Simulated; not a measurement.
# Ge4Nd4In2, PBE: a self-consistent calculation at fixed positions

Program: an electronic-structure code (development build), plane waves with its own PAW datasets. The cell is strained, with displaced atoms. It was generated, and needn't be a real material.

## Input

Lengths are in Å, energies in eV and positions fractional. Keys for the starting density, mixing and convergence are left out.

```yaml
crystal:
  lattice:
    - [7.474714, -0.219976, -0.107522]
    - [-0.219976, 7.636811, 0.197025]
    - [-0.062036, 0.113676, 4.557436]
  atoms:
    - { symbol: Ge, position: [0.383778, 0.870596, 0.004291] }
    - { symbol: Ge, position: [0.119241, 0.364998, 0.022022] }
    - { symbol: Ge, position: [0.622245, 0.116877, 0.982393] }
    - { symbol: Ge, position: [0.862357, 0.606383, 0.002638] }
    - { symbol: Nd, position: [0.184825, 0.681796, 0.487591] }
    - { symbol: Nd, position: [0.33745, 0.186096, 0.504322] }
    - { symbol: Nd, position: [0.820689, 0.318841, 0.540594] }
    - { symbol: Nd, position: [0.67081, 0.81307, 0.486136] }
    - { symbol: In, position: [0.005109, 0.014681, 0.009103] }
    - { symbol: In, position: [0.502422, 0.499748, 0.996782] }
kpoints:
  mp_grid: { grid: [3, 3, 4], shift: [0.5, 0.0, 0.0] }
magnetization:
  spin_polarized: false
scf:
  occupations: { method: fermi_dirac }
  lower_state_search: "off"
hamiltonian:
  pseudopotentials: { kind: paw }
  xc: pbe
basis:
  ecutwfc: 420
```

## Result

- Free energy: -57699.5649 eV per cell, -5769.9565 eV per atom (its zero depends on the PAW datasets)
- Energy extrapolated to zero smearing: -57698.3164 eV per cell
- Valence electrons: 138
- k-points at the start of the run: 19
- Spin: not polarised

Electrons near each atom are the smooth valence density's integral over a sphere (radii in Å: Ge 1.40, Nd 1.40, In 1.40). The spheres may overlap, only waves up to 11 Å⁻¹ are summed, and the values aren't ionic charges.

| Atom | Electrons |
|---|---|
| Ge 1 | 12.99 |
| Ge 2 | 12.92 |
| Ge 3 | 12.98 |
| Ge 4 | 12.88 |
| Nd 5 | 11.48 |
| Nd 6 | 11.51 |
| Nd 7 | 11.53 |
| Nd 8 | 11.52 |
| In 9 | 11.43 |
| In 10 | 11.47 |

Long-wave Fourier components of the smooth valence density, as its integral over the cell times exp(-iG·r), in electrons:

| h k l | d, Å | Re | Im |
|---|---|---|---|
| 0 1 0 | 7.620 | -0.97 | -2.04 |
| 1 0 0 | 7.463 | -3.19 | 1.36 |
| 1 -1 0 | 5.491 | -11.7 | 1.87 |
| 1 1 0 | 5.186 | -11.2 | -4.86 |
| 0 0 1 | 4.552 | 28.2 | -0.08 |
| 0 1 1 | 3.996 | 3.75 | -1.50 |
| 1 0 -1 | 3.931 | 4.39 | 2.92 |
| 1 0 1 | 3.842 | -3.08 | -0.48 |
| 0 1 -1 | 3.825 | -3.26 | -2.07 |
| 0 2 0 | 3.810 | -3.09 | -1.37 |
| 2 0 0 | 3.732 | -0.57 | -0.18 |
| 1 -1 -1 | 3.602 | 0.12 | 4.54 |
| 1 -2 0 | 3.475 | -7.62 | 4.07 |
| 1 1 1 | 3.448 | 0.81 | -2.07 |

This state isn't known to be the ground state.
